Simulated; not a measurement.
# Hg2Cu4Se8Ta2, a composed functional: a self-consistent calculation at fixed positions

Program: an electronic-structure code (development build), plane waves with its own PAW datasets. The cell is a known structure type with other elements put in, then strained and with its atoms displaced. It was generated, and needn't be a real material.

## Input

Lengths are in Å, energies in eV and positions fractional. Keys for the starting density, mixing and convergence are left out.

```yaml
crystal:
  lattice:
    - [-7.281925, -0.116499, 0.008161]
    - [-0.006029, -0.008045, 5.312094]
    - [0.140132, 9.079111, 2.642665]
  atoms:
    - { symbol: Hg, position: [0.742447, 0.447142, 0.644252] }
    - { symbol: Hg, position: [0.261491, 0.090917, 0.379633] }
    - { symbol: Cu, position: [0.014923, 0.526911, 0.998965] }
    - { symbol: Cu, position: [0.503449, 0.532621, 0.001231] }
    - { symbol: Se, position: [0.757741, 0.045669, 0.43228] }
    - { symbol: Se, position: [0.241433, 0.495471, 0.575969] }
    - { symbol: Ta, position: [0.751669, 0.391057, 0.228788] }
    - { symbol: Ta, position: [0.263395, 0.614954, 0.781537] }
    - { symbol: Se, position: [0.984517, 0.879956, 0.778322] }
    - { symbol: Se, position: [0.00828, 0.613963, 0.221412] }
    - { symbol: Se, position: [0.505919, 0.883518, 0.790147] }
    - { symbol: Se, position: [0.501424, 0.630427, 0.225213] }
    - { symbol: Cu, position: [0.763089, 0.886665, 0.221347] }
    - { symbol: Cu, position: [0.247977, 0.103621, 0.788082] }
    - { symbol: Se, position: [0.752636, 0.252321, 0.012065] }
    - { symbol: Se, position: [0.256444, 0.260886, 0.987664] }
kpoints:
  mp_grid: { grid: [3, 4, 2], shift: [0.5, 0.0, 0.0] }
magnetization:
  spin_polarized: false
scf:
  occupations: { method: fermi_dirac, width: 0.0904 }
  lower_state_search: "off"
hamiltonian:
  pseudopotentials: { kind: paw }
  xc: { exchange: r2scan, correlation: pbe }
basis:
  ecutwfc: 500
```

## Result

- Free energy: -117883.6082 eV per cell, -7367.7255 eV per atom (its zero depends on the PAW datasets)
- Energy extrapolated to zero smearing: -117883.4968 eV per cell
- Valence electrons: 270
- k-points at the start of the run: 14
- Spin: not polarised

Electrons near each atom are the smooth valence density's integral over a sphere (radii in Å: Hg 1.40, Cu 1.40, Se 1.40, Ta 1.40). The spheres may overlap, only waves up to 11 Å⁻¹ are summed, and the values aren't ionic charges.

| Atom | Electrons |
|---|---|
| Hg 1 | 18.43 |
| Hg 2 | 18.46 |
| Cu 3 | 18.99 |
| Cu 4 | 19.09 |
| Se 5 | 15.28 |
| Se 6 | 15.34 |
| Ta 7 | 12.08 |
| Ta 8 | 11.93 |
| Se 9 | 15.24 |
| Se 10 | 15.53 |
| Se 11 | 15.47 |
| Se 12 | 15.48 |
| Cu 13 | 19.03 |
| Cu 14 | 19.22 |
| Se 15 | 15.42 |
| Se 16 | 15.53 |

Long-wave Fourier components of the smooth valence density, as its integral over the cell times exp(-iG·r), in electrons:

| h k l | d, Å | Re | Im |
|---|---|---|---|
| 0 0 1 | 9.080 | 37.4 | 1.97 |
| 1 0 0 | 7.279 | -0.29 | 0.11 |
| 1 0 -1 | 5.769 | -42.2 | 0.35 |
| 1 0 1 | 5.593 | 40.2 | -2.52 |
| 0 1 0 | 5.102 | -25.2 | -1.03 |
| 0 1 1 | 5.094 | -25.3 | 6.16 |
| 0 0 2 | 4.540 | -24.1 | 4.86 |
| 1 1 0 | 4.200 | -9.47 | 0.08 |
| 1 -1 -1 | 4.187 | -10.2 | 3.22 |
| 1 1 1 | 4.160 | 9.64 | 2.69 |
| 1 -1 0 | 4.157 | 9.87 | 0.56 |
| 0 1 -1 | 3.998 | -35.5 | -6.08 |
| 0 1 2 | 3.987 | -28.9 | 6.54 |
| 1 0 -2 | 3.908 | -32.1 | -3.65 |

This state isn't known to be the ground state.
